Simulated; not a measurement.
# Ir2As4, r2SCAN: a self-consistent calculation at fixed positions

Program: an electronic-structure code (development build), plane waves with its own PAW datasets. The cell is a known structure type with other elements put in, then strained and with its atoms displaced. It was generated, and needn't be a real material.

## Input

Lengths are in Å, energies in eV and positions fractional. Keys for the starting density, mixing and convergence are left out.

```yaml
crystal:
  lattice:
    - [5.424572, -0.047158, 0.054399]
    - [-0.053722, 6.225511, 0.096598]
    - [0.029751, 0.046374, 3.011172]
  atoms:
    - { symbol: Ir, position: [0.975212, 0.993639, 0.047431] }
    - { symbol: Ir, position: [0.522159, 0.511926, 0.479742] }
    - { symbol: As, position: [0.174637, 0.395855, 0.026162] }
    - { symbol: As, position: [0.839144, 0.636786, 0.023111] }
    - { symbol: As, position: [0.661479, 0.108115, 0.513799] }
    - { symbol: As, position: [0.312217, 0.833192, 0.465162] }
kpoints:
  mp_grid: { grid: [4, 3, 6], shift: [0.5, 0.5, 0.5] }
magnetization:
  spin_polarized: false
scf:
  occupations: { method: fermi_dirac, width: 0.0891 }
  lower_state_search: "off"
hamiltonian:
  pseudopotentials: { kind: paw }
  xc: r2scan
basis:
  ecutwfc: 500
```

## Result

- Free energy: -43356.6571 eV per cell, -7226.1095 eV per atom (its zero depends on the PAW datasets)
- Energy extrapolated to zero smearing: -43356.6218 eV per cell
- Valence electrons: 94
- k-points at the start of the run: 36
- Spin: not polarised

Electrons near each atom are the smooth valence density's integral over a sphere (radii in Å: Ir 1.40, As 1.40). The spheres may overlap, only waves up to 11 Å⁻¹ are summed, and the values aren't ionic charges.

| Atom | Electrons |
|---|---|
| Ir 1 | 16.33 |
| Ir 2 | 16.42 |
| As 3 | 14.28 |
| As 4 | 14.68 |
| As 5 | 14.38 |
| As 6 | 14.39 |

Long-wave Fourier components of the smooth valence density, as the integral over the cell of the density times exp(-iG·r), in electrons:

| h k l | d, Å | Re | Im |
|---|---|---|---|
| 0 1 0 | 6.223 | -2.22 | 6.88 |
| 1 0 0 | 5.423 | 0.96 | 2.71 |
| 1 -1 0 | 4.125 | 7.97 | 3.36 |
| 1 1 0 | 4.053 | 10.9 | 5.38 |
| 0 2 0 | 3.111 | 18.6 | -2.09 |
| 0 0 1 | 3.010 | -0.34 | -8.68 |
| 0 1 1 | 2.743 | -5.17 | -0.76 |
| 1 -2 0 | 2.720 | -30.0 | 2.26 |
| 2 0 0 | 2.712 | -3.16 | -0.60 |
| 1 2 0 | 2.678 | 32.0 | 8.28 |
| 0 1 -1 | 2.677 | -10.3 | -1.19 |
| 1 0 1 | 2.655 | 32.0 | -2.22 |
| 1 0 -1 | 2.609 | 35.7 | 2.71 |
| 2 -1 0 | 2.502 | 21.0 | 4.02 |

This state isn't known to be the ground state.
